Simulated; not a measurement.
# Sb4Ag2Tm2, PBE +U: a self-consistent calculation at fixed positions

Program: an electronic-structure code (development build), plane waves with its own PAW datasets. The cell is a known structure type with other elements put in, at an estimated volume. It was generated, and needn't be a real material.

## Input

Lengths are in Å, energies in eV and positions fractional. Keys for the starting density, mixing and convergence are left out.

```yaml
crystal:
  lattice:
    - [4.31965526, 0.0, 0.0]
    - [0.0, 4.31965526, 0.0]
    - [0.0, 0.0, 10.61280523]
  atoms:
    - { symbol: Sb, position: [0.75, 0.25, 0.0] }
    - { symbol: Sb, position: [0.25, 0.75, 0.0] }
    - { symbol: Ag, position: [0.75, 0.25, 0.5] }
    - { symbol: Ag, position: [0.25, 0.75, 0.5] }
    - { symbol: Sb, position: [0.25, 0.25, 0.67363] }
    - { symbol: Sb, position: [0.75, 0.75, 0.32637] }
    - { symbol: Tm, position: [0.25, 0.25, 0.23788], spin: 2.0 }
    - { symbol: Tm, position: [0.75, 0.75, 0.76212], spin: -2.0 }
kpoints:
  mp_grid: { grid: [4, 4, 2], shift: [0.0, 0.0, 0.0] }
magnetization:
  spin_polarized: true
scf:
  occupations: { method: fermi_dirac, width: 0.1305 }
hamiltonian:
  pseudopotentials: { kind: paw }
  xc: pbe
  hubbard:
    projectors: all-electron-ortho-atomic
    sites: [{ species: Tm, l: f, u_eff: 2.59 }]
basis:
  ecutwfc: 420
```

## Result

- Free energy: -66945.8338 eV per cell, -8368.2292 eV per atom (its zero depends on the PAW datasets)
- Energy extrapolated to zero smearing: -66945.6509 eV per cell
- Valence electrons: 144
- k-points at the start of the run: 20 (the crystal's symmetry wasn't imposed)
- Spin: collinear
- Total spin moment of the cell: about 0.0 μB

Electrons near each atom are the smooth valence density's integral over a sphere (radii in Å: Sb 1.40, Ag 1.40, Tm 1.40). The spheres may overlap, only waves up to 11 Å⁻¹ are summed, and the values aren't ionic charges. The spin moments are the program's own, from other spheres that don't overlap.

| Atom | Electrons | Spin moment, μB |
|---|---|---|
| Sb 1 | 13.12 | 0.00 |
| Sb 2 | 13.12 | 0.00 |
| Ag 3 | 18.10 | 0.00 |
| Ag 4 | 18.10 | 0.00 |
| Sb 5 | 13.20 | 0.00 |
| Sb 6 | 13.20 | 0.00 |
| Tm 7 | 20.81 | 1.36 |
| Tm 8 | 20.81 | -1.36 |

Long-wave Fourier components of the smooth valence density, as its integral over the cell times exp(-iG·r), in electrons:

| h k l | d, Å | Re | Im |
|---|---|---|---|
| 0 0 1 | 10.613 | -17.9 | 0.00 |
| 0 0 2 | 5.306 | 4.21 | 0.00 |
| 0 1 1 | 4.001 | -16.7 | 0.00 |
| 0 1 -1 | 4.001 | 16.7 | 0.00 |
| 1 0 1 | 4.001 | -16.7 | 0.00 |
| 1 0 -1 | 4.001 | 16.7 | 0.00 |
| 0 0 3 | 3.538 | 4.08 | 0.00 |
| 0 1 2 | 3.350 | -20.9 | 0.00 |
| 0 1 -2 | 3.350 | 20.9 | 0.00 |
| 1 0 2 | 3.350 | -20.9 | 0.00 |
| 1 0 -2 | 3.350 | 20.9 | 0.00 |
| 1 1 0 | 3.054 | -6.14 | 0.00 |
| 1 -1 0 | 3.054 | 6.14 | 0.00 |
| 1 1 1 | 2.935 | -1.73 | 0.00 |

This state isn't known to be the ground state. An open f shell has many self-consistent states, and a run often ends in a higher one.
